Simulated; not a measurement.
# Au2SnLu, PBE: a self-consistent calculation at fixed positions

Program: an electronic-structure code (development build), plane waves with its own PAW datasets. The cell is a known structure type with other elements put in, then strained and with its atoms displaced. It was generated, and needn't be a real material.

## Input

Lengths are in Å, energies in eV and positions fractional. Keys for the starting density, mixing and convergence are left out.

```yaml
crystal:
  lattice:
    - [-0.068822, 3.490154, 3.484568]
    - [3.460594, -0.034908, 3.450655]
    - [3.480725, 3.476372, -0.05504]
  atoms:
    - { symbol: Au, position: [0.263416, 0.235257, 0.252548] }
    - { symbol: Au, position: [0.746853, 0.709707, 0.769915] }
    - { symbol: Sn, position: [0.958347, 0.990654, 0.044249] }
    - { symbol: Lu, position: [0.507812, 0.5161, 0.459988] }
kpoints:
  mp_grid: { grid: [5, 5, 5], shift: [0.5, 0.5, 0.0] }
magnetization:
  spin_polarized: false
scf:
  occupations: { method: fermi_dirac }
  lower_state_search: "off"
hamiltonian:
  pseudopotentials: { kind: paw }
  xc: pbe
basis:
  ecutwfc: 420
```

## Result

- Free energy: -47057.5393 eV per cell, -11764.3848 eV per atom (its zero depends on the PAW datasets)
- Energy extrapolated to zero smearing: -47057.5101 eV per cell
- Valence electrons: 77
- k-points at the start of the run: 63
- Spin: not polarised

Electrons near each atom are the smooth valence density's integral over a sphere (radii in Å: Au 1.40, Sn 1.40, Lu 1.40). The spheres may overlap, only waves up to 11 Å⁻¹ are summed, and the values aren't ionic charges.

| Atom | Electrons |
|---|---|
| Au 1 | 17.89 |
| Au 2 | 17.90 |
| Sn 3 | 12.22 |
| Lu 4 | 22.86 |

Long-wave Fourier components of the smooth valence density, as its integral over the cell times exp(-iG·r), in electrons:

| h k l | d, Å | Re | Im |
|---|---|---|---|
| 1 0 0 | 4.086 | -11.6 | 3.64 |
| 0 0 1 | 4.065 | -7.92 | -7.85 |
| 0 1 0 | 4.034 | -11.9 | 2.21 |
| 1 1 1 | 3.981 | -7.37 | -1.41 |
| 0 1 1 | 3.504 | 1.03 | -1.89 |
| 1 0 1 | 3.500 | 1.07 | 6.35 |
| 1 1 0 | 3.494 | 1.12 | -3.62 |
| 1 0 -1 | 2.506 | 39.7 | -0.28 |
| 1 -1 0 | 2.494 | 40.7 | -1.81 |
| 0 1 -1 | 2.481 | 39.0 | 1.61 |
| 2 1 1 | 2.465 | 40.3 | 3.48 |
| 1 1 2 | 2.459 | 39.5 | 3.60 |
| 1 2 1 | 2.443 | 39.6 | 5.15 |
| 1 -1 -1 | 2.134 | -7.68 | 5.22 |

This state isn't known to be the ground state.
